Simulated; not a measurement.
# Zn2Fe4O8, a composed functional: a self-consistent calculation at fixed positions

Program: an electronic-structure code (development build), plane waves with its own PAW datasets. The cell is strained, with displaced atoms. It was generated, and needn't be a real material.

## Input

Lengths are in Å, energies in eV and positions fractional. Keys for the starting density, mixing and convergence are left out.

```yaml
crystal:
  lattice:
    - [0.014601, 4.291439, 4.392044]
    - [4.31723, -0.047871, 4.454516]
    - [4.207289, 4.24397, 0.062071]
  atoms:
    - { symbol: Zn, position: [0.003228, 0.00042, 0.994811] }
    - { symbol: Zn, position: [0.251133, 0.254551, 0.236148] }
    - { symbol: Fe, position: [0.618567, 0.612405, 0.630911] }
    - { symbol: Fe, position: [0.105238, 0.62895, 0.63592] }
    - { symbol: Fe, position: [0.610222, 0.637968, 0.121382] }
    - { symbol: Fe, position: [0.628219, 0.105186, 0.638245] }
    - { symbol: O, position: [0.385556, 0.38418, 0.358296] }
    - { symbol: O, position: [0.411446, 0.845208, 0.873303] }
    - { symbol: O, position: [0.396074, 0.374127, 0.845599] }
    - { symbol: O, position: [0.86807, 0.403693, 0.859142] }
    - { symbol: O, position: [0.856872, 0.386858, 0.375731] }
    - { symbol: O, position: [0.897283, 0.844822, 0.871858] }
    - { symbol: O, position: [0.373995, 0.856575, 0.383537] }
    - { symbol: O, position: [0.87964, 0.862711, 0.387855] }
kpoints:
  mp_grid: { grid: [4, 4, 4], shift: [0.0, 0.0, 0.0] }
magnetization:
  spin_polarized: false
scf:
  occupations: { method: fermi_dirac }
  lower_state_search: "off"
hamiltonian:
  pseudopotentials: { kind: paw }
  xc: { exchange: { rpw86: 0.43, rpbe: 0.57 }, correlation: pbe }
basis:
  ecutwfc: 420
```

## Result

- Free energy: -29207.3648 eV per cell, -2086.2403 eV per atom (its zero depends on the PAW datasets)
- Energy extrapolated to zero smearing: -29206.9983 eV per cell
- Valence electrons: 136
- k-points at the start of the run: 36
- Spin: not polarised

Electrons near each atom are the smooth valence density's integral over a sphere (radii in Å: Zn 1.40, Fe 1.40, O 0.95). The spheres may overlap, only waves up to 11 Å⁻¹ are summed, and the values aren't ionic charges.

| Atom | Electrons |
|---|---|
| Zn 1 | 11.70 |
| Zn 2 | 11.85 |
| Fe 3 | 15.75 |
| Fe 4 | 15.79 |
| Fe 5 | 15.81 |
| Fe 6 | 15.49 |
| O 7 | 5.57 |
| O 8 | 5.64 |
| O 9 | 5.63 |
| O 10 | 5.60 |
| O 11 | 5.59 |
| O 12 | 5.63 |
| O 13 | 5.59 |
| O 14 | 5.60 |

Long-wave Fourier components of the smooth valence density, as the integral over the cell of the density times exp(-iG·r), in electrons:

| h k l | d, Å | Re | Im |
|---|---|---|---|
| 0 1 0 | 5.064 | -11.7 | 14.1 |
| 1 1 1 | 4.988 | -11.1 | -10.6 |
| 1 0 0 | 4.968 | -10.8 | 10.9 |
| 0 0 1 | 4.893 | -7.72 | 12.8 |
| 1 1 0 | 4.391 | -0.25 | 0.10 |
| 1 0 1 | 4.291 | -4.50 | -0.62 |
| 0 1 1 | 4.253 | -1.52 | -0.35 |
| 1 2 1 | 3.100 | 17.5 | -3.42 |
| 2 1 1 | 3.069 | 17.2 | -0.48 |
| 0 1 -1 | 3.068 | 17.2 | 0.48 |
| 1 -1 0 | 3.055 | 17.2 | -0.61 |
| 1 0 -1 | 3.012 | 17.1 | -2.36 |
| 1 1 2 | 2.987 | 16.8 | -1.75 |
| 1 2 0 | 2.661 | 21.1 | 24.4 |

This state isn't known to be the ground state. Spin polarisation was switched off, and a magnetic state may lie much lower.
